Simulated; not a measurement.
# Tl2Sc5B2, a composed functional: a self-consistent calculation at fixed positions

Program: an electronic-structure code (development build), plane waves with its own PAW datasets. The cell is a crystal's, with a point defect. It was generated, and needn't be a real material.

## Input

Lengths are in Å, energies in eV and positions fractional. Keys for the starting density, mixing and convergence are left out.

```yaml
crystal:
  lattice:
    - [4.441743, -0.09576, -4.577319]
    - [-0.02486, 4.397199, 0.0709]
    - [4.638974, 0.04604, 4.77455]
  atoms:
    - { symbol: Tl, position: [0.995901, 0.981237, 0.001551] }
    - { symbol: Tl, position: [0.49289, 0.008122, 0.490556] }
    - { symbol: Sc, position: [0.241892, 0.499589, 0.745599] }
    - { symbol: Sc, position: [0.999144, 0.987764, 0.498006] }
    - { symbol: Sc, position: [0.494716, 0.033402, 0.00161] }
    - { symbol: Sc, position: [0.242723, 0.495789, 0.261726] }
    - { symbol: Sc, position: [0.746473, 0.498367, 0.746688] }
    - { symbol: B, position: [0.008545, 0.493524, 0.499907] }
    - { symbol: B, position: [0.513838, 0.50119, 0.991742] }
kpoints:
  mp_grid: { grid: [3, 4, 3], shift: [0.5, 0.5, 0.5] }
magnetization:
  spin_polarized: false
scf:
  occupations: { method: fermi_dirac, width: 0.0141 }
  lower_state_search: "off"
hamiltonian:
  pseudopotentials: { kind: paw }
  xc: { exchange: b88, correlation: lda }
basis:
  ecutwfc: 420
```

## Result

- Free energy: -34300.9017 eV per cell, -3811.2113 eV per atom (its zero depends on the PAW datasets)
- Energy extrapolated to zero smearing: -34300.8970 eV per cell
- Valence electrons: 87
- k-points at the start of the run: 18
- Spin: not polarised

Electrons near each atom are the smooth valence density's integral over a sphere (radii in Å: Tl 1.40, Sc 1.40, B 1.15). The spheres may overlap, only waves up to 11 Å⁻¹ are summed, and the values aren't ionic charges.

| Atom | Electrons |
|---|---|
| Tl 1 | 11.45 |
| Tl 2 | 11.47 |
| Sc 3 | 9.74 |
| Sc 4 | 9.77 |
| Sc 5 | 9.80 |
| Sc 6 | 9.64 |
| Sc 7 | 9.66 |
| B 8 | 3.02 |
| B 9 | 2.92 |

Long-wave Fourier components of the smooth valence density, as its integral over the cell times exp(-iG·r), in electrons:

| h k l | d, Å | Re | Im |
|---|---|---|---|
| 0 0 1 | 6.654 | -1.17 | 8.73 |
| 1 0 0 | 6.373 | 0.74 | -9.82 |
| 1 0 -1 | 4.671 | 6.32 | 1.26 |
| 1 0 1 | 4.537 | -10.4 | 1.59 |
| 0 1 0 | 4.395 | 5.86 | -0.88 |
| 0 1 1 | 3.691 | 0.62 | -8.82 |
| 1 -1 0 | 3.670 | -0.24 | 3.40 |
| 0 1 -1 | 3.645 | 0.88 | 7.54 |
| 1 1 0 | 3.568 | -0.71 | 10.1 |
| 0 0 2 | 3.327 | 12.2 | 1.36 |
| 1 -1 -1 | 3.253 | -1.32 | -2.35 |
| 2 0 0 | 3.187 | 11.5 | -0.56 |
| 1 -1 1 | 3.176 | 11.5 | -1.65 |
| 1 1 -1 | 3.152 | -1.54 | 0.14 |

This state isn't known to be the ground state.
